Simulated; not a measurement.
# Ru2Al2, a composed functional: a self-consistent calculation at fixed positions

Program: an electronic-structure code (development build), plane waves with its own PAW datasets. The cell is strained, with displaced atoms. It was generated, and needn't be a real material.

## Input

Lengths are in Å, energies in eV and positions fractional. Keys for the starting density, mixing and convergence are left out.

```yaml
crystal:
  lattice:
    - [6.02137, 0.109417, -0.014441]
    - [0.054708, 2.91465, 0.00851]
    - [-0.007221, 0.00851, 2.97655]
  atoms:
    - { symbol: Ru, position: [0.261529, 0.544889, 0.534773] }
    - { symbol: Ru, position: [0.731091, 0.479336, 0.4891] }
    - { symbol: Al, position: [0.001893, 0.052032, 0.983608] }
    - { symbol: Al, position: [0.491248, 0.017278, 0.013308] }
kpoints:
  mp_grid: { grid: [3, 6, 6], shift: [0.0, 0.0, 0.5] }
magnetization:
  spin_polarized: false
scf:
  occupations: { method: fermi_dirac, width: 0.0739 }
  lower_state_search: "off"
hamiltonian:
  pseudopotentials: { kind: paw }
  xc: { exchange: r2scan, correlation: pbe }
basis:
  ecutwfc: 500
```

## Result

- Free energy: -12863.1095 eV per cell, -3215.7774 eV per atom (its zero depends on the PAW datasets)
- Energy extrapolated to zero smearing: -12863.0743 eV per cell
- Valence electrons: 38
- k-points at the start of the run: 54
- Spin: not polarised

Electrons near each atom are the smooth valence density's integral over a sphere (radii in Å: Ru 1.40, Al 1.40). The spheres may overlap, only waves up to 11 Å⁻¹ are summed, and the values aren't ionic charges.

| Atom | Electrons |
|---|---|
| Ru 1 | 15.54 |
| Ru 2 | 15.47 |
| Al 3 | 2.60 |
| Al 4 | 2.95 |

Long-wave Fourier components of the smooth valence density, as its integral over the cell times exp(-iG·r), in electrons:

| h k l | d, Å | Re | Im |
|---|---|---|---|
| 1 0 0 | 6.018 | -2.69 | -0.20 |
| 2 0 0 | 3.009 | -18.0 | -0.83 |
| 0 0 1 | 2.977 | -18.0 | 1.47 |
| 0 1 0 | 2.913 | -17.5 | 1.17 |
| 1 0 -1 | 2.673 | -0.86 | -0.17 |
| 1 0 1 | 2.663 | 4.09 | -0.17 |
| 1 1 0 | 2.661 | 5.09 | -0.35 |
| 1 -1 0 | 2.585 | -1.88 | -0.14 |
| 2 1 0 | 2.133 | 11.5 | -0.33 |
| 2 0 -1 | 2.121 | 12.4 | 1.53 |
| 2 0 1 | 2.111 | 11.6 | -0.35 |
| 0 1 1 | 2.088 | 11.3 | -1.70 |
| 0 1 -1 | 2.076 | 12.0 | 0.03 |
| 2 -1 0 | 2.055 | 11.6 | 1.40 |

This state isn't known to be the ground state.
